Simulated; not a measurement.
# Bi2Na2Ti2O, PBEsol with spin-orbit coupling: a self-consistent calculation at fixed positions

Program: an electronic-structure code (development build), plane waves with its own PAW datasets. The cell is a known structure type with other elements put in, then strained and with its atoms displaced. It was generated, and needn't be a real material.

## Input

Lengths are in Å, energies in eV and positions fractional. Keys for the starting density, mixing and convergence are left out.

```yaml
crystal:
  lattice:
    - [0.026581, 4.322257, 0.010558]
    - [4.263199, 0.026581, 0.022503]
    - [2.100027, 2.15337, -8.508672]
  atoms:
    - { symbol: Bi, position: [0.124173, 0.12308, 0.755706] }
    - { symbol: Bi, position: [0.866263, 0.871531, 0.238968] }
    - { symbol: Na, position: [0.30422, 0.322025, 0.371059] }
    - { symbol: Na, position: [0.675636, 0.681502, 0.636221] }
    - { symbol: Ti, position: [0.497049, 0.023211, 0.995599], spin: 1, spin_axis: [0.2327, 0.23861, -0.94282] }
    - { symbol: Ti, position: [0.996989, 0.516651, 0.99528], spin: 1, spin_axis: [0.2327, 0.23861, -0.94282] }
    - { symbol: O, position: [0.498635, 0.501787, 0.9981] }
kpoints:
  mp_grid: { grid: [4, 4, 2], shift: [0.0, 0.0, 0.0] }
magnetization:
  noncollinear: true
  spin_orbit: true
scf:
  occupations: { method: fermi_dirac }
hamiltonian:
  pseudopotentials: { kind: paw_fr }
  xc: pbesol
basis:
  ecutwfc: 420
```

## Result

- Free energy: -33030.4461 eV per cell, -4718.6352 eV per atom (its zero depends on the PAW datasets)
- Energy extrapolated to zero smearing: -33030.3707 eV per cell
- Valence electrons: 78
- k-points at the start of the run: 32
- Spin: spinor wavefunctions
- Total spin moment of the cell: about (0.0, 0.1, -0.3) μB

Electrons near each atom are the smooth valence density's integral over a sphere (radii in Å: Bi 1.40, Na 1.40, Ti 1.40, O 0.95). The spheres may overlap, only waves up to 11 Å⁻¹ are summed, and the values aren't ionic charges. The spin moments are the program's own, under a smooth weight round each atom that overlaps its neighbours', so an atom can show some of a neighbour's spin and they needn't add up to the total.

| Atom | Electrons | Spin moment (x, y, z), μB |
|---|---|---|
| Bi 1 | 13.07 | 0.00, 0.00, 0.00 |
| Bi 2 | 13.05 | 0.00, 0.00, 0.00 |
| Na 3 | 8.25 | 0.00, 0.00, 0.00 |
| Na 4 | 8.26 | 0.00, 0.00, 0.00 |
| Ti 5 | 10.91 | 0.02, 0.02, -0.09 |
| Ti 6 | 10.87 | 0.01, 0.04, -0.11 |
| O 7 | 5.62 | 0.00, 0.00, -0.01 |

Long-wave Fourier components of the smooth valence density, as its integral over the cell times exp(-iG·r), in electrons:

| h k l | d, Å | Re | Im |
|---|---|---|---|
| 0 0 1 | 8.525 | 18.1 | 0.99 |
| 0 0 2 | 4.262 | 0.50 | 0.51 |
| 1 0 0 | 4.194 | 3.68 | 0.03 |
| 1 0 1 | 4.185 | 4.79 | 0.42 |
| 0 1 0 | 4.146 | 3.34 | 0.01 |
| 0 1 1 | 4.125 | 4.88 | 0.33 |
| 1 0 -1 | 3.448 | -4.12 | 0.97 |
| 1 0 2 | 3.432 | -2.49 | -0.58 |
| 0 1 -1 | 3.427 | -3.64 | -0.05 |
| 0 1 2 | 3.393 | -2.89 | -1.73 |
| 1 1 1 | 3.054 | 19.3 | 2.62 |
| 1 -1 0 | 3.016 | 19.3 | -0.82 |
| 1 1 0 | 2.885 | -18.8 | 1.03 |
| 1 1 2 | 2.865 | -16.5 | 0.90 |

This state isn't known to be the ground state.
